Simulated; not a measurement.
# NiCa2N2, a composed functional: a self-consistent calculation at fixed positions

Program: an electronic-structure code (development build), plane waves with its own PAW datasets. The cell is strained, with displaced atoms. It was generated, and needn't be a real material.

## Input

Lengths are in Å, energies in eV and positions fractional. Keys for the starting density, mixing and convergence are left out.

```yaml
crystal:
  lattice:
    - [0.047169, 3.681817, -0.062278]
    - [3.558448, 0.047169, 0.020465]
    - [1.767877, 1.970796, -6.097802]
  atoms:
    - { symbol: Ni, position: [0.967834, 0.96602, 0.006319] }
    - { symbol: Ca, position: [0.351445, 0.333364, 0.336116] }
    - { symbol: Ca, position: [0.652186, 0.665565, 0.703377] }
    - { symbol: "N", position: [0.149661, 0.146591, 0.735745] }
    - { symbol: "N", position: [0.828512, 0.835283, 0.287248] }
kpoints:
  mp_grid: { grid: [5, 5, 3], shift: [0.5, 0.0, 0.0] }
magnetization:
  spin_polarized: false
scf:
  occupations: { method: fermi_dirac }
  lower_state_search: "off"
hamiltonian:
  pseudopotentials: { kind: paw }
  xc:
    exchange: { pbe: { weight: 1.0, kappa: 0.81, mu: 0.2713 } }
    correlation: lda
basis:
  ecutwfc: 420
```

## Result

- Free energy: -10383.8061 eV per cell, -2076.7612 eV per atom (its zero depends on the PAW datasets)
- Energy extrapolated to zero smearing: -10383.7312 eV per cell
- Valence electrons: 48
- k-points at the start of the run: 38
- Spin: not polarised

Electrons near each atom are the smooth valence density's integral over a sphere (radii in Å: Ni 1.38, Ca 1.40, N 1.02). The spheres may overlap, only waves up to 11 Å⁻¹ are summed, and the values aren't ionic charges.

| Atom | Electrons |
|---|---|
| Ni 1 | 18.87 |
| Ca 2 | 8.59 |
| Ca 3 | 8.56 |
| N 4 | 5.01 |
| N 5 | 4.93 |

Long-wave Fourier components of the smooth valence density, as its integral over the cell times exp(-iG·r), in electrons:

| h k l | d, Å | Re | Im |
|---|---|---|---|
| 0 0 1 | 6.074 | 8.42 | 0.27 |
| 1 0 1 | 3.556 | 14.0 | 3.24 |
| 1 0 0 | 3.488 | 10.9 | 3.30 |
| 0 1 0 | 3.425 | 12.1 | 3.29 |
| 0 1 1 | 3.403 | 12.5 | 3.30 |
| 0 0 2 | 3.037 | -0.52 | 1.80 |
| 1 0 2 | 2.771 | 18.0 | -0.69 |
| 0 1 -1 | 2.689 | 16.8 | 3.79 |
| 1 0 -1 | 2.677 | 16.6 | 3.39 |
| 0 1 2 | 2.656 | 17.3 | -0.24 |
| 1 1 1 | 2.592 | 27.4 | 3.60 |
| 1 -1 0 | 2.524 | 27.8 | -0.21 |
| 1 1 2 | 2.397 | 8.04 | 4.87 |
| 1 1 0 | 2.371 | 4.81 | 4.50 |

This state isn't known to be the ground state.
